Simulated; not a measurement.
# Au2Br6Cs2, PBE with spin-orbit coupling: a self-consistent calculation at fixed positions

Program: an electronic-structure code (development build), plane waves with its own PAW datasets. The cell is a known structure type with other elements put in, at an estimated volume. It was generated, and needn't be a real material.

## Input

Lengths are in Å, energies in eV and positions fractional. Keys for the starting density, mixing and convergence are left out.

```yaml
crystal:
  lattice:
    - [0.0, 7.699299, 0.0]
    - [7.699299, 0.0, 0.0]
    - [3.849649, 3.849649, -5.619261]
  atoms:
    - { symbol: Au, position: [0.0, 0.0, 0.0] }
    - { symbol: Au, position: [0.5, 0.5, 0.0] }
    - { symbol: Br, position: [0.2258, 0.2258, 0.0] }
    - { symbol: Br, position: [0.2258, 0.7742, 0.0] }
    - { symbol: Br, position: [0.7742, 0.7742, 0.0] }
    - { symbol: Br, position: [0.7742, 0.2258, 0.0] }
    - { symbol: Br, position: [0.7139, 0.7139, 0.5722] }
    - { symbol: Br, position: [0.2861, 0.2861, 0.4278] }
    - { symbol: Cs, position: [0.75, 0.25, 0.5] }
    - { symbol: Cs, position: [0.25, 0.75, 0.5] }
kpoints:
  mp_grid: { grid: [3, 3, 3], shift: [0.0, 0.0, 0.5] }
magnetization:
  noncollinear: true
  spin_orbit: true
scf:
  occupations: { method: gaussian, width: 0.0172 }
hamiltonian:
  pseudopotentials: { kind: paw_fr }
  xc: pbe
basis:
  ecutwfc: 420
```

## Result

- Free energy: -54433.7747 eV per cell, -5443.3775 eV per atom (its zero depends on the PAW datasets)
- Energy extrapolated to zero smearing: -54433.7747 eV per cell
- Valence electrons: 98
- k-points at the start of the run: 6
- Spin: spinor wavefunctions, with every site's spin moment under 0.01 μB

Electrons near each atom are the smooth valence density's integral over a sphere (radii in Å: Au 1.40, Br 1.40, Cs 1.40). The spheres may overlap, only waves up to 11 Å⁻¹ are summed, and the values aren't ionic charges.

| Atom | Electrons |
|---|---|
| Au 1 | 17.93 |
| Au 2 | 17.85 |
| Br 3 | 6.11 |
| Br 4 | 6.11 |
| Br 5 | 6.11 |
| Br 6 | 6.11 |
| Br 7 | 6.15 |
| Br 8 | 6.15 |
| Cs 9 | 6.68 |
| Cs 10 | 6.68 |

Long-wave Fourier components of the smooth valence density, as its integral over the cell times exp(-iG·r), in electrons:

| h k l | d, Å | Re | Im |
|---|---|---|---|
| 0 1 0 | 6.352 | 0.84 | 0.00 |
| 0 1 1 | 6.352 | 0.84 | 0.00 |
| 1 0 0 | 6.352 | 0.84 | 0.00 |
| 1 0 1 | 6.352 | 0.84 | 0.00 |
| 0 0 1 | 5.619 | 32.0 | 0.00 |
| 1 1 1 | 5.444 | 31.2 | 0.00 |
| 1 -1 0 | 5.444 | 31.2 | 0.00 |
| 1 1 0 | 3.910 | 29.8 | 0.00 |
| 1 1 2 | 3.910 | 29.8 | 0.00 |
| 1 -1 1 | 3.910 | 29.8 | 0.00 |
| 1 -1 -1 | 3.910 | 29.8 | 0.00 |
| 0 2 1 | 3.850 | 29.2 | 0.00 |
| 2 0 1 | 3.850 | 29.2 | 0.00 |
| 0 1 2 | 3.369 | 6.40 | 0.00 |

This state isn't known to be the ground state.
